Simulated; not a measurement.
# HSi2S4, PBE: a self-consistent calculation at fixed positions

Program: an electronic-structure code (development build), plane waves with its own PAW datasets. The cell is a known structure type with other elements put in, at an estimated volume. It was generated, and needn't be a real material.

## Input

Lengths are in Å, energies in eV and positions fractional. Keys for the starting density, mixing and convergence are left out.

```yaml
crystal:
  lattice:
    - [0.0, 5.25281, 0.0]
    - [5.25281, 0.0, 0.0]
    - [2.626405, 2.626405, -4.880101]
  atoms:
    - { symbol: H, position: [0.0, 0.0, 0.0] }
    - { symbol: Si, position: [0.5, 0.5, 0.0] }
    - { symbol: Si, position: [0.75, 0.25, 0.5] }
    - { symbol: S, position: [0.4049, 0.4092, 0.7252] }
    - { symbol: S, position: [0.5908, 0.1301, 0.2748] }
    - { symbol: S, position: [0.8699, 0.8656, 0.7252] }
    - { symbol: S, position: [0.1344, 0.5951, 0.2748] }
kpoints:
  mp_grid: { grid: [4, 4, 4], shift: [0.0, 0.0, 0.0] }
magnetization:
  spin_polarized: false
scf:
  occupations: { method: fermi_dirac }
  lower_state_search: "off"
hamiltonian:
  pseudopotentials: { kind: paw }
  xc: pbe
basis:
  ecutwfc: 420
```

## Result

- Free energy: -4896.3155 eV per cell, -699.4736 eV per atom (its zero depends on the PAW datasets)
- Energy extrapolated to zero smearing: -4896.2578 eV per cell
- Valence electrons: 33
- k-points at the start of the run: 14
- Spin: not polarised

Electrons near each atom are the smooth valence density's integral over a sphere (radii in Å: H 0.66, Si 1.40, S 1.32). The spheres may overlap, only waves up to 11 Å⁻¹ are summed, and the values aren't ionic charges.

| Atom | Electrons |
|---|---|
| H 1 | 0.49 |
| Si 2 | 3.87 |
| Si 3 | 3.83 |
| S 4 | 5.42 |
| S 5 | 5.42 |
| S 6 | 5.42 |
| S 7 | 5.42 |

Long-wave Fourier components of the smooth valence density, as its integral over the cell times exp(-iG·r), in electrons:

| h k l | d, Å | Re | Im |
|---|---|---|---|
| 0 0 1 | 4.880 | -1.87 | 0.00 |
| 0 1 0 | 4.625 | -2.64 | -1.99 |
| 0 1 1 | 4.625 | -2.64 | 1.99 |
| 1 0 0 | 4.625 | -2.64 | 1.99 |
| 1 0 1 | 4.625 | -2.64 | -1.99 |
| 1 1 1 | 3.714 | 1.07 | 0.00 |
| 1 -1 0 | 3.714 | 1.07 | 0.00 |
| 1 1 0 | 2.956 | 2.49 | 9.97 |
| 1 1 2 | 2.956 | 2.49 | -9.97 |
| 1 -1 1 | 2.956 | 2.49 | 9.97 |
| 1 -1 -1 | 2.956 | 2.49 | -9.97 |
| 0 1 2 | 2.766 | 0.91 | -0.67 |
| 0 1 -1 | 2.766 | 0.91 | 0.67 |
| 1 0 2 | 2.766 | 0.91 | 0.67 |

This state isn't known to be the ground state.
